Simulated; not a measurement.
# Gd2Pd6B2, PBE +U: a self-consistent calculation at fixed positions

Program: an electronic-structure code (development build), plane waves with its own PAW datasets. The cell is strained, with displaced atoms. It was generated, and needn't be a real material.

## Input

Lengths are in Å, energies in eV and positions fractional. Keys for the starting density, mixing and convergence are left out.

```yaml
crystal:
  lattice:
    - [8.211839, -0.004508, 0.00971]
    - [-0.002254, 4.107174, 0.004953]
    - [0.004855, 0.004953, 4.107353]
  atoms:
    - { symbol: Gd, position: [0.002598, 0.00961, 0.024374] }
    - { symbol: Gd, position: [0.498087, 0.01725, 0.007042] }
    - { symbol: Pd, position: [0.000307, 0.524747, 0.525155] }
    - { symbol: Pd, position: [0.531799, 0.526086, 0.492884] }
    - { symbol: Pd, position: [0.246495, 0.036425, 0.488703] }
    - { symbol: Pd, position: [0.75919, 0.98991, 0.497443] }
    - { symbol: Pd, position: [0.246747, 0.523797, 0.015018] }
    - { symbol: Pd, position: [0.753127, 0.505383, 0.997897] }
    - { symbol: B, position: [0.250599, 0.483801, 0.486905] }
    - { symbol: B, position: [0.738825, 0.490926, 0.474026] }
kpoints:
  mp_grid: { grid: [3, 5, 5], shift: [0.0, 0.0, 0.0] }
magnetization:
  spin_polarized: true
scf:
  occupations: { method: fermi_dirac }
hamiltonian:
  pseudopotentials: { kind: paw }
  xc: pbe
  hubbard:
    projectors: all-electron-ortho-atomic
    sites:
      - { species: Gd, l: f, u_eff: 4.76 }
      - { species: Pd, l: d, u_eff: 2.13 }
basis:
  ecutwfc: 420
```

## Result

- Free energy: -60810.4806 eV per cell, -6081.0481 eV per atom (its zero depends on the PAW datasets)
- Energy extrapolated to zero smearing: -60810.3745 eV per cell
- Valence electrons: 150
- k-points at the start of the run: 38
- Spin: collinear
- Total spin moment of the cell: about 14.6 μB

Electrons near each atom are the smooth valence density's integral over a sphere (radii in Å: Gd 1.40, Pd 1.40, B 1.15). The spheres may overlap, only waves up to 11 Å⁻¹ are summed, and the values aren't ionic charges. The spin moments are the program's own, from other spheres that don't overlap.

| Atom | Electrons | Spin moment, μB |
|---|---|---|
| Gd 1 | 15.89 | 7.01 |
| Gd 2 | 15.82 | 7.04 |
| Pd 3 | 17.77 | 0.01 |
| Pd 4 | 18.03 | 0.01 |
| Pd 5 | 17.89 | 0.02 |
| Pd 6 | 17.85 | 0.01 |
| Pd 7 | 17.83 | 0.02 |
| Pd 8 | 17.86 | 0.01 |
| B 9 | 3.59 | 0.01 |
| B 10 | 4.18 | 0.01 |

Long-wave Fourier components of the smooth valence density, as its integral over the cell times exp(-iG·r), in electrons:

| h k l | d, Å | Re | Im |
|---|---|---|---|
| 1 0 0 | 8.212 | 2.17 | 2.82 |
| 0 0 1 | 4.107 | -6.25 | -3.86 |
| 0 1 0 | 4.107 | -6.24 | 2.26 |
| 2 0 0 | 4.106 | -7.28 | -4.98 |
| 1 0 1 | 3.677 | -2.59 | -1.57 |
| 1 -1 0 | 3.675 | 3.33 | -3.34 |
| 1 1 0 | 3.672 | -2.46 | -2.23 |
| 1 0 -1 | 3.670 | 1.30 | -4.27 |
| 0 1 1 | 2.908 | -0.57 | -4.08 |
| 2 0 1 | 2.907 | 0.46 | 5.39 |
| 2 -1 0 | 2.905 | 0.70 | 3.56 |
| 2 1 0 | 2.902 | 1.88 | 7.20 |
| 0 1 -1 | 2.901 | 0.18 | 1.85 |
| 2 0 -1 | 2.900 | 1.11 | 2.16 |

This state isn't known to be the ground state.
